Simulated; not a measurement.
# Zr2B4Dy2As4Cu2, a composed functional +U: a self-consistent calculation at fixed positions

Program: an electronic-structure code (development build), plane waves with its own PAW datasets. The cell is a stack of two films. It was generated, and needn't be a real material.

## Input

Lengths are in Å, energies in eV and positions fractional. Keys for the starting density, mixing and convergence are left out.

```yaml
crystal:
  lattice:
    - [3.539352, -0.004908, 0.020363]
    - [0.005155, -3.723727, 0.045259]
    - [0.09664, -0.20449, 16.58258]
  atoms:
    - { symbol: Zr, position: [0.343978, 0.979379, 0.063099] }
    - { symbol: Zr, position: [0.877726, 0.987868, 0.207335] }
    - { symbol: B, position: [0.813359, 0.463452, 0.115942] }
    - { symbol: B, position: [0.356625, 0.496327, 0.251709] }
    - { symbol: B, position: [0.853123, 0.461315, 0.025273] }
    - { symbol: B, position: [0.36829, 0.484321, 0.161178] }
    - { symbol: Dy, position: [0.188342, 0.69246, 0.386316] }
    - { symbol: Dy, position: [0.635159, 0.169355, 0.740588] }
    - { symbol: As, position: [0.149446, 0.185774, 0.909707] }
    - { symbol: As, position: [0.660359, 0.680331, 0.913247] }
    - { symbol: As, position: [0.658637, 0.181394, 0.452495] }
    - { symbol: As, position: [0.167397, 0.697965, 0.681364] }
    - { symbol: Cu, position: [0.182452, 0.168574, 0.570295] }
    - { symbol: Cu, position: [0.677415, 0.674502, 0.565228] }
kpoints:
  mp_grid: { grid: [5, 5, 1], shift: [0.0, 0.5, 0.0] }
magnetization:
  spin_polarized: false
scf:
  occupations: { method: fermi_dirac }
hamiltonian:
  pseudopotentials: { kind: paw }
  xc:
    exchange: { pbe: { weight: 1.0, kappa: 0.572, mu: 0.2661 } }
    correlation: pbe
  hubbard:
    projectors: all-electron-ortho-atomic
    sites: [{ species: Cu, l: d, u: 3.98, j: 0.51 }]
basis:
  ecutwfc: 420
```

## Result

- Free energy: -63099.2499 eV per cell, -4507.0893 eV per atom (its zero depends on the PAW datasets)
- Energy extrapolated to zero smearing: -63098.4850 eV per cell
- Valence electrons: 174
- k-points at the start of the run: 13
- Spin: not polarised

Electrons near each atom are the smooth valence density's integral over a sphere (radii in Å: Zr 1.40, B 1.15, Dy 1.40, As 1.40, Cu 1.40). The spheres may overlap, only waves up to 11 Å⁻¹ are summed, and the values aren't ionic charges.

| Atom | Electrons |
|---|---|
| Zr 1 | 10.25 |
| Zr 2 | 10.18 |
| B 3 | 3.43 |
| B 4 | 3.04 |
| B 5 | 3.16 |
| B 6 | 3.43 |
| Dy 7 | 18.06 |
| Dy 8 | 18.07 |
| As 9 | 14.27 |
| As 10 | 14.32 |
| As 11 | 14.29 |
| As 12 | 14.40 |
| Cu 13 | 18.65 |
| Cu 14 | 18.63 |

Eigenvalues of the Hubbard occupation matrices (for one spin):

- Cu 13 3d: 0.97 0.98 0.98 0.99 0.99
- Cu 14 3d: 0.98 0.98 0.98 0.99 0.99

Long-wave Fourier components of the smooth valence density, as its integral over the cell times exp(-iG·r), in electrons:

| h k l | d, Å | Re | Im |
|---|---|---|---|
| 0 0 1 | 16.578 | -25.0 | 23.3 |
| 0 0 2 | 8.289 | 20.5 | -7.97 |
| 0 0 3 | 5.526 | -0.79 | 11.2 |
| 0 0 4 | 4.144 | -11.9 | 16.3 |
| 0 1 0 | 3.723 | 10.5 | 1.87 |
| 0 1 1 | 3.652 | 13.7 | -3.27 |
| 0 1 -1 | 3.614 | -5.10 | -5.37 |
| 1 0 0 | 3.539 | -3.80 | -3.34 |
| 1 0 1 | 3.469 | -6.16 | -4.62 |
| 1 0 -1 | 3.453 | 5.46 | 9.82 |
| 0 1 2 | 3.428 | -2.51 | -6.21 |
| 0 1 -2 | 3.365 | -1.34 | 5.80 |
| 0 0 5 | 3.316 | -1.55 | 27.1 |
| 1 0 2 | 3.268 | -3.48 | -2.00 |

This state isn't known to be the ground state.
